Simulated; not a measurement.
# PdGe, r2SCAN with spin-orbit coupling: a self-consistent calculation at fixed positions

Program: an electronic-structure code (development build), plane waves with its own PAW datasets. The cell is a known structure type with other elements put in, at an estimated volume. It was generated, and needn't be a real material.

## Input

Lengths are in Å, energies in eV and positions fractional. Keys for the starting density, mixing and convergence are left out.

```yaml
crystal:
  lattice:
    - [0.0, 3.511104, 0.0]
    - [3.511104, 0.0, 0.0]
    - [1.755552, 1.755552, -2.755957]
  atoms:
    - { symbol: Pd, position: [0.414, 0.414, 0.172], spin: 1, spin_axis: [0.47328, 0.47328, -0.74298] }
    - { symbol: Ge, position: [0.0, 0.0, 0.0] }
kpoints:
  mp_grid: { grid: [6, 6, 6], shift: [0.0, 0.0, 0.5] }
magnetization:
  noncollinear: true
  spin_orbit: true
scf:
  occupations: { method: fermi_dirac, width: 0.0291 }
hamiltonian:
  pseudopotentials: { kind: paw_fr }
  xc: r2scan
basis:
  ecutwfc: 500
```

## Result

- Free energy: -11278.6367 eV per cell, -5639.3184 eV per atom (its zero depends on the PAW datasets)
- Energy extrapolated to zero smearing: -11278.6352 eV per cell
- Valence electrons: 32
- k-points at the start of the run: 108
- Spin: spinor wavefunctions, with every site's spin moment under 0.01 μB

Electrons near each atom are the smooth valence density's integral over a sphere (radii in Å: Pd 1.40, Ge 1.40). The spheres may overlap, only waves up to 11 Å⁻¹ are summed, and the values aren't ionic charges.

| Atom | Electrons |
|---|---|
| Pd 1 | 17.59 |
| Ge 2 | 13.22 |

Long-wave Fourier components of the smooth valence density, as its integral over the cell times exp(-iG·r), in electrons:

| h k l | d, Å | Re | Im |
|---|---|---|---|
| 0 1 0 | 2.961 | -0.30 | -5.99 |
| 0 1 1 | 2.961 | -0.30 | 5.99 |
| 1 0 0 | 2.961 | -0.30 | -5.99 |
| 1 0 1 | 2.961 | -0.30 | 5.99 |
| 0 0 1 | 2.756 | 14.2 | -9.62 |
| 1 1 1 | 2.483 | 18.3 | 0.00 |
| 1 -1 0 | 2.483 | 18.3 | 0.00 |
| 1 1 0 | 1.845 | 9.86 | 5.71 |
| 1 1 2 | 1.845 | 9.86 | -5.71 |
| 1 -1 1 | 1.845 | 9.86 | -5.71 |
| 1 -1 -1 | 1.845 | 9.86 | 5.71 |
| 0 2 1 | 1.756 | 12.5 | 0.00 |
| 2 0 1 | 1.756 | 12.5 | 0.00 |
| 0 1 2 | 1.628 | 6.32 | 5.07 |

This state isn't known to be the ground state.
